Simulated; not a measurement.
# Rb4Sb2O8Li2, r2SCAN: a self-consistent calculation at fixed positions

Program: an electronic-structure code (development build), plane waves with its own PAW datasets. The cell is a known structure type with other elements put in, then strained and with its atoms displaced. It was generated, and needn't be a real material.

## Input

Lengths are in Å, energies in eV and positions fractional. Keys for the starting density, mixing and convergence are left out.

```yaml
crystal:
  lattice:
    - [5.941243, 0.025206, 0.027677]
    - [2.945266, -5.784555, 0.002738]
    - [-0.037676, -0.015022, -7.943737]
  atoms:
    - { symbol: Rb, position: [0.388141, 0.207234, 0.991721] }
    - { symbol: Rb, position: [0.598827, 0.795181, 0.497941] }
    - { symbol: Sb, position: [0.309355, 0.391245, 0.559215] }
    - { symbol: Sb, position: [0.682082, 0.629907, 0.054253] }
    - { symbol: O, position: [0.175955, 0.674258, 0.526116] }
    - { symbol: O, position: [0.830235, 0.347336, 0.016097] }
    - { symbol: Rb, position: [0.922552, 0.136672, 0.349394] }
    - { symbol: Rb, position: [0.07479, 0.873412, 0.857481] }
    - { symbol: O, position: [0.37792, 0.26028, 0.354329] }
    - { symbol: O, position: [0.620514, 0.739978, 0.862162] }
    - { symbol: Li, position: [0.78723, 0.403133, 0.763054] }
    - { symbol: Li, position: [0.194977, 0.594218, 0.264188] }
    - { symbol: O, position: [0.122355, 0.283336, 0.666306] }
    - { symbol: O, position: [0.875645, 0.711045, 0.154133] }
    - { symbol: O, position: [0.579848, 0.282636, 0.652226] }
    - { symbol: O, position: [0.423648, 0.69286, 0.159966] }
kpoints:
  mp_grid: { grid: [4, 3, 3], shift: [0.5, 0.0, 0.0] }
magnetization:
  spin_polarized: false
scf:
  occupations: { method: gaussian, width: 0.1193 }
  lower_state_search: "off"
hamiltonian:
  pseudopotentials: { kind: paw }
  xc: r2scan
basis:
  ecutwfc: 500
```

## Result

- Free energy: -31068.3660 eV per cell, -1941.7729 eV per atom (its zero depends on the PAW datasets)
- Energy extrapolated to zero smearing: -31068.3660 eV per cell
- Valence electrons: 120
- k-points at the start of the run: 18
- Spin: not polarised

Electrons near each atom are the smooth valence density's integral over a sphere (radii in Å: Rb 1.40, Sb 1.40, O 0.95, Li 1.40). The spheres may overlap, only waves up to 11 Å⁻¹ are summed, and the values aren't ionic charges.

| Atom | Electrons |
|---|---|
| Rb 1 | 7.48 |
| Rb 2 | 7.47 |
| Sb 3 | 16.15 |
| Sb 4 | 16.90 |
| O 5 | 5.96 |
| O 6 | 5.97 |
| Rb 7 | 7.47 |
| Rb 8 | 7.48 |
| O 9 | 5.82 |
| O 10 | 5.99 |
| Li 11 | 3.52 |
| Li 12 | 3.56 |
| O 13 | 5.83 |
| O 14 | 5.97 |
| O 15 | 6.04 |
| O 16 | 6.00 |

Long-wave Fourier components of the smooth valence density, as its integral over the cell times exp(-iG·r), in electrons:

| h k l | d, Å | Re | Im |
|---|---|---|---|
| 0 0 1 | 7.943 | 0.88 | 0.70 |
| 0 1 0 | 5.797 | -21.2 | 0.89 |
| 1 0 0 | 5.306 | -11.4 | -0.47 |
| 1 1 0 | 5.269 | -8.08 | -0.52 |
| 0 1 1 | 4.691 | 8.96 | 17.5 |
| 0 1 -1 | 4.674 | -9.26 | 16.7 |
| 1 0 -1 | 4.433 | -4.60 | 24.3 |
| 1 1 -1 | 4.404 | 0.74 | -26.0 |
| 1 0 1 | 4.392 | 5.38 | 24.5 |
| 1 1 1 | 4.377 | -4.42 | -26.1 |
| 0 0 2 | 3.972 | 19.0 | -13.3 |
| 0 1 2 | 3.282 | -7.84 | 22.1 |
| 0 1 -2 | 3.271 | -10.1 | -17.5 |
| 1 -1 0 | 3.252 | 20.1 | 1.39 |

This state isn't known to be the ground state.
